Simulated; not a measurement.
# Fe2O6Bi2, PBE: a self-consistent calculation at fixed positions

Program: an electronic-structure code (development build), plane waves with its own PAW datasets. The cell is a known structure type with other elements put in, at an estimated volume. It was generated, and needn't be a real material.

## Input

Lengths are in Å, energies in eV and positions fractional. Keys for the starting density, mixing and convergence are left out.

```yaml
crystal:
  lattice:
    - [3.99373921, 0.0, 0.0]
    - [0.0, 3.99373921, 0.0]
    - [0.0, 0.0, 7.98747843]
  atoms:
    - { symbol: Fe, position: [0.0, 0.0, 0.0], spin: 5.0 }
    - { symbol: Fe, position: [0.0, 0.0, 0.5], spin: 5.0 }
    - { symbol: O, position: [0.5, 0.0, 0.0] }
    - { symbol: O, position: [0.5, 0.0, 0.5] }
    - { symbol: O, position: [0.0, 0.5, 0.0] }
    - { symbol: O, position: [0.0, 0.5, 0.5] }
    - { symbol: O, position: [0.0, 0.0, 0.25] }
    - { symbol: O, position: [0.0, 0.0, 0.75] }
    - { symbol: Bi, position: [0.5, 0.5, 0.25] }
    - { symbol: Bi, position: [0.5, 0.5, 0.75] }
kpoints:
  mp_grid: { grid: [5, 5, 3], shift: [0.0, 0.0, 0.5] }
magnetization:
  spin_polarized: true
scf:
  occupations: { method: fermi_dirac, width: 0.0268 }
hamiltonian:
  pseudopotentials: { kind: paw }
  xc: pbe
basis:
  ecutwfc: 420
```

## Result

- Free energy: -37153.6694 eV per cell, -3715.3669 eV per atom (its zero depends on the PAW datasets)
- Energy extrapolated to zero smearing: -37153.6641 eV per cell
- Valence electrons: 98
- k-points at the start of the run: 12
- Spin: collinear
- Total spin moment of the cell: about 6.8 μB

Electrons near each atom are the smooth valence density's integral over a sphere (radii in Å: Fe 1.40, O 0.95, Bi 1.40). The spheres may overlap, only waves up to 11 Å⁻¹ are summed, and the values aren't ionic charges. The spin moments are the program's own, from other spheres that don't overlap.

| Atom | Electrons | Spin moment, μB |
|---|---|---|
| Fe 1 | 16.07 | 2.89 |
| Fe 2 | 16.07 | 2.89 |
| O 3 | 5.59 | 0.09 |
| O 4 | 5.59 | 0.09 |
| O 5 | 5.59 | 0.09 |
| O 6 | 5.59 | 0.09 |
| O 7 | 5.59 | 0.10 |
| O 8 | 5.59 | 0.10 |
| Bi 9 | 12.32 | -0.01 |
| Bi 10 | 12.32 | -0.01 |

Long-wave Fourier components of the smooth valence density, as its integral over the cell times exp(-iG·r), in electrons:

| h k l | d, Å | Re | Im |
|---|---|---|---|
| 0 0 2 | 3.994 | 16.1 | 0.00 |
| 0 1 0 | 3.994 | 16.1 | 0.00 |
| 1 0 0 | 3.994 | 16.1 | 0.00 |
| 0 1 2 | 2.824 | 27.7 | 0.00 |
| 0 1 -2 | 2.824 | 27.7 | 0.00 |
| 1 0 2 | 2.824 | 27.7 | 0.00 |
| 1 0 -2 | 2.824 | 27.7 | 0.00 |
| 1 1 0 | 2.824 | 27.7 | 0.00 |
| 1 -1 0 | 2.824 | 27.7 | 0.00 |
| 1 1 2 | 2.306 | -13.7 | 0.00 |
| 1 1 -2 | 2.306 | -13.7 | 0.00 |
| 1 -1 2 | 2.306 | -13.7 | 0.00 |
| 1 -1 -2 | 2.306 | -13.7 | 0.00 |
| 0 0 4 | 1.997 | 43.4 | 0.00 |

This state isn't known to be the ground state.
